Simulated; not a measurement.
# Fe4Si2O8, PBE: a self-consistent calculation at fixed positions

Program: an electronic-structure code (development build), plane waves with its own PAW datasets. The cell is disordered. It was generated, and needn't be a real material.

## Input

Lengths are in Å, energies in eV and positions fractional. Keys for the starting density, mixing and convergence are left out.

```yaml
crystal:
  lattice:
    - [5.556038, 0.420366, -0.166782]
    - [-0.039742, 4.404095, -0.411108]
    - [1.111393, 0.811903, 5.687782]
  atoms:
    - { symbol: Fe, position: [0.362688, 0.368642, 0.256222] }
    - { symbol: Fe, position: [0.272461, 0.434959, 0.709944] }
    - { symbol: Fe, position: [0.773475, 0.267552, 0.889172] }
    - { symbol: Fe, position: [0.821405, 0.423038, 0.314494] }
    - { symbol: Si, position: [0.176671, 0.874905, 0.406457] }
    - { symbol: Si, position: [0.581871, 0.784945, 0.79898] }
    - { symbol: O, position: [0.933937, 0.876562, 0.172462] }
    - { symbol: O, position: [0.17582, 0.926995, 0.758211] }
    - { symbol: O, position: [0.919101, 0.626146, 0.623739] }
    - { symbol: O, position: [0.825222, 0.022827, 0.558733] }
    - { symbol: O, position: [0.618304, 0.931553, 0.159772] }
    - { symbol: O, position: [0.531505, 0.939455, 0.466341] }
    - { symbol: O, position: [0.209569, 0.708362, 0.022969] }
    - { symbol: O, position: [0.314083, 0.075424, 0.976621] }
kpoints:
  mp_grid: { grid: [4, 4, 3], shift: [0.5, 0.0, 0.0] }
magnetization:
  spin_polarized: false
scf:
  occupations: { method: fermi_dirac }
  lower_state_search: "off"
hamiltonian:
  pseudopotentials: { kind: paw }
  xc: pbe
basis:
  ecutwfc: 420
```

## Result

- Free energy: -23702.3034 eV per cell, -1693.0217 eV per atom (its zero depends on the PAW datasets)
- Energy extrapolated to zero smearing: -23701.9582 eV per cell
- Valence electrons: 120
- k-points at the start of the run: 24
- Spin: not polarised

Electrons near each atom are the smooth valence density's integral over a sphere (radii in Å: Fe 1.40, Si 1.40, O 0.95). The spheres may overlap, only waves up to 11 Å⁻¹ are summed, and the values aren't ionic charges.

| Atom | Electrons |
|---|---|
| Fe 1 | 15.49 |
| Fe 2 | 15.43 |
| Fe 3 | 15.37 |
| Fe 4 | 15.19 |
| Si 5 | 3.59 |
| Si 6 | 3.55 |
| O 7 | 5.48 |
| O 8 | 5.54 |
| O 9 | 5.59 |
| O 10 | 5.56 |
| O 11 | 5.45 |
| O 12 | 5.52 |
| O 13 | 5.50 |
| O 14 | 5.52 |

Long-wave Fourier components of the smooth valence density, as the integral over the cell of the density times exp(-iG·r), in electrons:

| h k l | d, Å | Re | Im |
|---|---|---|---|
| 0 0 1 | 5.763 | 1.97 | -2.64 |
| 1 0 0 | 5.482 | 0.41 | 0.25 |
| 0 1 0 | 4.410 | -10.5 | -15.8 |
| 1 0 1 | 4.354 | 7.19 | 3.57 |
| 1 0 -1 | 3.675 | -10.8 | -9.57 |
| 0 1 1 | 3.563 | 5.54 | -1.24 |
| 1 1 0 | 3.545 | 3.20 | 13.8 |
| 0 1 -1 | 3.445 | 7.14 | -7.50 |
| 1 -1 0 | 3.337 | -8.59 | -0.09 |
| 1 1 1 | 3.223 | 10.6 | 5.02 |
| 1 -1 1 | 2.987 | -14.3 | -9.76 |
| 0 0 2 | 2.881 | -20.0 | 3.60 |
| 1 1 -1 | 2.851 | 13.7 | -9.73 |
| 1 -1 -1 | 2.797 | 1.02 | 0.29 |

This state isn't known to be the ground state. Spin polarisation was switched off, and a magnetic state may lie much lower.
